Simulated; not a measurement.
# Mn2F4, a composed functional: a self-consistent calculation at fixed positions

Program: an electronic-structure code (development build), plane waves with its own PAW datasets. The cell is a known structure type with other elements put in, at an estimated volume. It was generated, and needn't be a real material.

## Input

Lengths are in Å, energies in eV and positions fractional. Keys for the starting density, mixing and convergence are left out.

```yaml
crystal:
  lattice:
    - [4.61879, 0.0, 0.0]
    - [0.0, 4.61879, 0.0]
    - [0.0, 0.0, 3.07651]
  atoms:
    - { symbol: Mn, position: [0.0, 0.0, 0.0], spin: 4.5 }
    - { symbol: Mn, position: [0.5, 0.5, 0.5], spin: -4.5 }
    - { symbol: F, position: [0.3024, 0.3024, 0.0] }
    - { symbol: F, position: [0.1976, 0.8024, 0.5] }
    - { symbol: F, position: [0.6976, 0.6976, 0.0] }
    - { symbol: F, position: [0.8024, 0.1976, 0.5] }
kpoints:
  mp_grid: { grid: [2, 2, 4], shift: [0, 0, 0] }
magnetization:
  spin_polarized: true
scf:
  occupations: { method: fermi_dirac, width: 0.0129 }
hamiltonian:
  pseudopotentials: { kind: paw }
  xc: { preset: r2scan0, exx: 0.345 }
basis:
  ecutwfc: 500
```

## Result

The hybrid ran on the mesh above. Its free energy and density were then corrected to a 4×4×6 mesh, by adding the change that an r2SCAN run showed between the two meshes.

- Free energy: -11048.1563 eV per cell, -1841.3594 eV per atom (its zero depends on the PAW datasets)
- Valence electrons: 58
- k-points at the start of the run: 9
- Spin: collinear
- Total spin moment of the cell: about 0.0 μB

Electrons near each atom are the smooth valence density's integral over a sphere (radii in Å: Mn 1.40, F 0.96). The spheres may overlap, only waves up to 11 Å⁻¹ are summed, and the values aren't ionic charges. The spin moments are the program's own, from other spheres that don't overlap.

| Atom | Electrons | Spin moment, μB |
|---|---|---|
| Mn 1 | 14.73 | 4.16 |
| Mn 2 | 14.73 | -4.16 |
| F 3 | 6.87 | -0.03 |
| F 4 | 6.87 | 0.03 |
| F 5 | 6.87 | -0.03 |
| F 6 | 6.87 | 0.03 |

Long-wave Fourier components of the smooth valence density, as its integral over the cell times exp(-iG·r), in electrons:

| h k l | d, Å | Re | Im |
|---|---|---|---|
| 1 1 0 | 3.266 | 24.0 | 0.00 |
| 1 -1 0 | 3.266 | 24.0 | 0.00 |
| 0 1 1 | 2.561 | 12.3 | 0.00 |
| 0 1 -1 | 2.561 | 12.3 | 0.00 |
| 1 0 1 | 2.561 | 12.3 | 0.00 |
| 1 0 -1 | 2.561 | 12.3 | 0.00 |
| 0 2 0 | 2.309 | 2.81 | 0.00 |
| 2 0 0 | 2.309 | 2.81 | 0.00 |
| 1 1 1 | 2.239 | -16.3 | 0.00 |
| 1 1 -1 | 2.239 | -16.3 | 0.00 |
| 1 -1 1 | 2.239 | 16.3 | 0.00 |
| 1 -1 -1 | 2.239 | 16.3 | 0.00 |
| 1 2 0 | 2.066 | 9.71 | 0.00 |
| 1 -2 0 | 2.066 | -9.71 | 0.00 |

This state isn't known to be the ground state.
